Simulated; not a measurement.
# Pt4Tm4Ge8, a composed functional: a self-consistent calculation at fixed positions

Program: an electronic-structure code (development build), plane waves with its own PAW datasets. The cell is a known structure type with other elements put in, at an estimated volume. It was generated, and needn't be a real material.

## Input

Lengths are in Å, energies in eV and positions fractional. Keys for the starting density, mixing and convergence are left out.

```yaml
crystal:
  lattice:
    - [0.0, 0.0, 8.78008793]
    - [4.33125364, 0.0, 0.0]
    - [2.16562631, 8.21042622, -4.39004447]
  atoms:
    - { symbol: Pt, position: [0.4006, 0.3534, 0.2932] }
    - { symbol: Pt, position: [0.1074, 0.6466, 0.7068] }
    - { symbol: Pt, position: [0.5994, 0.6466, 0.7068] }
    - { symbol: Pt, position: [0.8926, 0.3534, 0.2932] }
    - { symbol: Tm, position: [0.6866, 0.8134, 0.3732] }
    - { symbol: Tm, position: [0.3134, 0.1866, 0.6268] }
    - { symbol: Ge, position: [0.5848, 0.4152, 0.1696] }
    - { symbol: Ge, position: [0.4152, 0.5848, 0.8304] }
    - { symbol: Ge, position: [0.0753, 0.4247, 0.1506] }
    - { symbol: Ge, position: [0.9247, 0.5753, 0.8494] }
    - { symbol: Tm, position: [0.2595, 0.0, 0.0] }
    - { symbol: Tm, position: [0.7405, 0.0, 0.0] }
    - { symbol: Ge, position: [0.6324, 0.2091, 0.5818] }
    - { symbol: Ge, position: [0.0506, 0.7909, 0.4182] }
    - { symbol: Ge, position: [0.3676, 0.7909, 0.4182] }
    - { symbol: Ge, position: [0.9494, 0.2091, 0.5818] }
kpoints:
  mp_grid: { grid: [3, 4, 3], shift: [0.0, 0.5, 0.5] }
magnetization:
  spin_polarized: false
scf:
  occupations: { method: fermi_dirac }
  lower_state_search: "off"
hamiltonian:
  pseudopotentials: { kind: paw }
  xc:
    exchange: { pbe: { weight: 1.0, kappa: 0.553, mu: 0.1554 } }
    correlation: lda
basis:
  ecutwfc: 420
```

## Result

- Free energy: -136012.1087 eV per cell, -8500.7568 eV per atom (its zero depends on the PAW datasets)
- Energy extrapolated to zero smearing: -136011.3531 eV per cell
- Valence electrons: 276
- k-points at the start of the run: 12
- Spin: not polarised

Electrons near each atom are the smooth valence density's integral over a sphere (radii in Å: Pt 1.40, Tm 1.40, Ge 1.40). The spheres may overlap, only waves up to 11 Å⁻¹ are summed, and the values aren't ionic charges.

| Atom | Electrons |
|---|---|
| Pt 1 | 17.35 |
| Pt 2 | 17.35 |
| Pt 3 | 17.35 |
| Pt 4 | 17.35 |
| Tm 5 | 21.08 |
| Tm 6 | 21.08 |
| Ge 7 | 13.38 |
| Ge 8 | 13.38 |
| Ge 9 | 13.00 |
| Ge 10 | 13.00 |
| Tm 11 | 20.78 |
| Tm 12 | 20.78 |
| Ge 13 | 13.14 |
| Ge 14 | 13.14 |
| Ge 15 | 13.14 |
| Ge 16 | 13.14 |

Long-wave Fourier components of the smooth valence density, as its integral over the cell times exp(-iG·r), in electrons:

| h k l | d, Å | Re | Im |
|---|---|---|---|
| 0 0 1 | 8.210 | -22.7 | 0.00 |
| 1 0 0 | 7.743 | -12.2 | 0.00 |
| 1 0 -1 | 7.743 | -12.2 | 0.00 |
| 1 0 1 | 4.645 | 21.2 | 0.00 |
| 1 0 -2 | 4.645 | 21.2 | 0.00 |
| 2 0 -1 | 4.390 | -28.5 | 0.00 |
| 0 1 0 | 4.188 | -10.4 | 0.00 |
| 0 1 1 | 4.188 | -10.4 | 0.00 |
| 0 0 2 | 4.105 | -6.91 | 0.00 |
| 1 -1 -1 | 3.884 | -12.7 | 0.00 |
| 1 1 0 | 3.884 | -12.7 | 0.00 |
| 2 0 0 | 3.871 | -7.31 | 0.00 |
| 2 0 -2 | 3.871 | -7.31 | 0.00 |
| 1 -1 0 | 3.511 | -0.48 | 0.00 |

This state isn't known to be the ground state.
